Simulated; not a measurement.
# NdH2, HSE06: a self-consistent calculation at fixed positions

Program: an electronic-structure code (development build), plane waves with its own PAW datasets. The cell matches entry 1538928 of the Crystallography Open Database, at 1.013 times its volume per atom.

## Input

Lengths are in Å, energies in eV and positions fractional. Keys for the starting density, mixing and convergence are left out.

```yaml
crystal:
  lattice:
    - [0.0, 2.73804, 2.73804]
    - [2.73804, 0.0, 2.73804]
    - [2.73804, 2.73804, 0.0]
  atoms:
    - { symbol: Nd, position: [0.0, 0.0, 0.0] }
    - { symbol: H, position: [0.25, 0.25, 0.25] }
    - { symbol: H, position: [0.75, 0.75, 0.75] }
kpoints:
  mp_grid: { grid: [3, 3, 3], shift: [0, 0, 0] }
magnetization:
  spin_polarized: false
scf:
  occupations: { method: fermi_dirac }
hamiltonian:
  pseudopotentials: { kind: paw }
  xc: hse06
basis:
  ecutwfc: 420
```

## Result

The hybrid ran on the mesh above. Its free energy and density were then corrected to a 6×6×6 mesh, by adding the change that a PBE run showed between the two meshes.

- Free energy: -7364.0142 eV per cell, -2454.6714 eV per atom (its zero depends on the PAW datasets)
- Valence electrons: 16
- Spin: not polarised

Electrons near each atom are the smooth valence density's integral over a sphere (radii in Å: Nd 1.40, H 0.66). The spheres may overlap, only waves up to 11 Å⁻¹ are summed, and the values aren't ionic charges.

| Atom | Electrons |
|---|---|
| Nd 1 | 11.44 |
| H 2 | 0.68 |
| H 3 | 0.68 |

Long-wave Fourier components of the smooth valence density, as its integral over the cell times exp(-iG·r), in electrons:

| h k l | d, Å | Re | Im |
|---|---|---|---|
| 0 0 1 | 3.162 | 6.90 | 0.00 |
| 0 1 0 | 3.162 | 6.91 | 0.00 |
| 1 0 0 | 3.162 | 6.90 | 0.00 |
| 1 1 1 | 3.162 | 6.90 | 0.00 |
| 0 1 1 | 2.738 | 4.40 | 0.00 |
| 1 0 1 | 2.738 | 4.39 | 0.00 |
| 1 1 0 | 2.738 | 4.35 | 0.00 |
| 0 1 -1 | 1.936 | 3.85 | 0.00 |
| 1 0 -1 | 1.936 | 3.90 | 0.00 |
| 1 1 2 | 1.936 | 3.86 | 0.00 |
| 1 2 1 | 1.936 | 3.86 | 0.00 |
| 1 -1 0 | 1.936 | 3.84 | 0.00 |
| 2 1 1 | 1.936 | 3.91 | 0.00 |
| 1 1 -1 | 1.651 | 1.65 | 0.00 |

A later search on this cell and these settings reached a state 134 meV per atom lower, so the state above isn't the ground state.
